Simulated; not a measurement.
# B2Sn5Rh5Ir, r2SCAN: a self-consistent calculation at fixed positions

Program: an electronic-structure code (development build), plane waves with its own PAW datasets. The cell is a crystal's, with a point defect. It was generated, and needn't be a real material.

## Input

Lengths are in Å, energies in eV and positions fractional. Keys for the starting density, mixing and convergence are left out.

```yaml
crystal:
  lattice:
    - [3.314038, 5.730836, 0.010834]
    - [-3.3088, 5.727812, -0.002747]
    - [0.011559, 0.003974, 5.653004]
  atoms:
    - { symbol: B, position: [0.98468, 0.000831, 0.519399] }
    - { symbol: Sn, position: [0.010585, 0.606834, 0.984777] }
    - { symbol: Sn, position: [0.574446, 0.37806, 0.978951] }
    - { symbol: Sn, position: [0.378865, 0.96788, 0.014773] }
    - { symbol: B, position: [0.025771, 0.995284, 0.012695] }
    - { symbol: Sn, position: [0.347757, 0.376894, 0.465154] }
    - { symbol: Sn, position: [0.706632, 0.643607, 0.507125] }
    - { symbol: Rh, position: [0.266035, 0.734375, 0.239984] }
    - { symbol: Rh, position: [0.693703, 0.995738, 0.763371] }
    - { symbol: Ir, position: [0.020072, 0.210434, 0.259206] }
    - { symbol: Rh, position: [0.224918, 0.739106, 0.688483] }
    - { symbol: Rh, position: [0.752344, 0.962264, 0.248451] }
    - { symbol: Rh, position: [0.957953, 0.299059, 0.725804] }
kpoints:
  mp_grid: { grid: [3, 3, 3], shift: [0.5, 0.5, 0.0] }
magnetization:
  spin_polarized: false
scf:
  occupations: { method: fermi_dirac }
  lower_state_search: "off"
hamiltonian:
  pseudopotentials: { kind: paw }
  xc: r2scan
basis:
  ecutwfc: 500
```

## Result

- Free energy: -74532.8858 eV per cell, -5733.2989 eV per atom (its zero depends on the PAW datasets)
- Energy extrapolated to zero smearing: -74532.7971 eV per cell
- Valence electrons: 178
- k-points at the start of the run: 14
- Spin: not polarised

Electrons near each atom are the smooth valence density's integral over a sphere (radii in Å: B 1.15, Sn 1.40, Rh 1.40, Ir 1.40). The spheres may overlap, only waves up to 11 Å⁻¹ are summed, and the values aren't ionic charges.

| Atom | Electrons |
|---|---|
| B 1 | 3.14 |
| Sn 2 | 12.47 |
| Sn 3 | 12.36 |
| Sn 4 | 12.65 |
| B 5 | 3.16 |
| Sn 6 | 12.38 |
| Sn 7 | 12.39 |
| Rh 8 | 16.87 |
| Rh 9 | 16.46 |
| Ir 10 | 16.37 |
| Rh 11 | 16.77 |
| Rh 12 | 16.47 |
| Rh 13 | 16.54 |

Long-wave Fourier components of the smooth valence density, as its integral over the cell times exp(-iG·r), in electrons:

| h k l | d, Å | Re | Im |
|---|---|---|---|
| 1 0 0 | 5.736 | 12.2 | -0.59 |
| 0 1 0 | 5.732 | 8.92 | 7.80 |
| 1 1 0 | 5.729 | 13.4 | 5.97 |
| 0 0 1 | 5.653 | 5.32 | -1.29 |
| 1 0 1 | 4.035 | -10.3 | -0.16 |
| 0 1 -1 | 4.030 | 7.46 | 6.46 |
| 1 1 1 | 4.027 | -1.51 | -1.88 |
| 1 1 -1 | 4.021 | 0.41 | 6.25 |
| 0 1 1 | 4.019 | 12.4 | -8.59 |
| 1 0 -1 | 4.018 | 6.94 | -0.60 |
| 1 -1 0 | 3.311 | -18.1 | 23.4 |
| 2 1 0 | 3.310 | -11.2 | -45.2 |
| 1 2 0 | 3.307 | -22.8 | 14.3 |
| 2 0 0 | 2.868 | -14.1 | -1.05 |

This state isn't known to be the ground state.
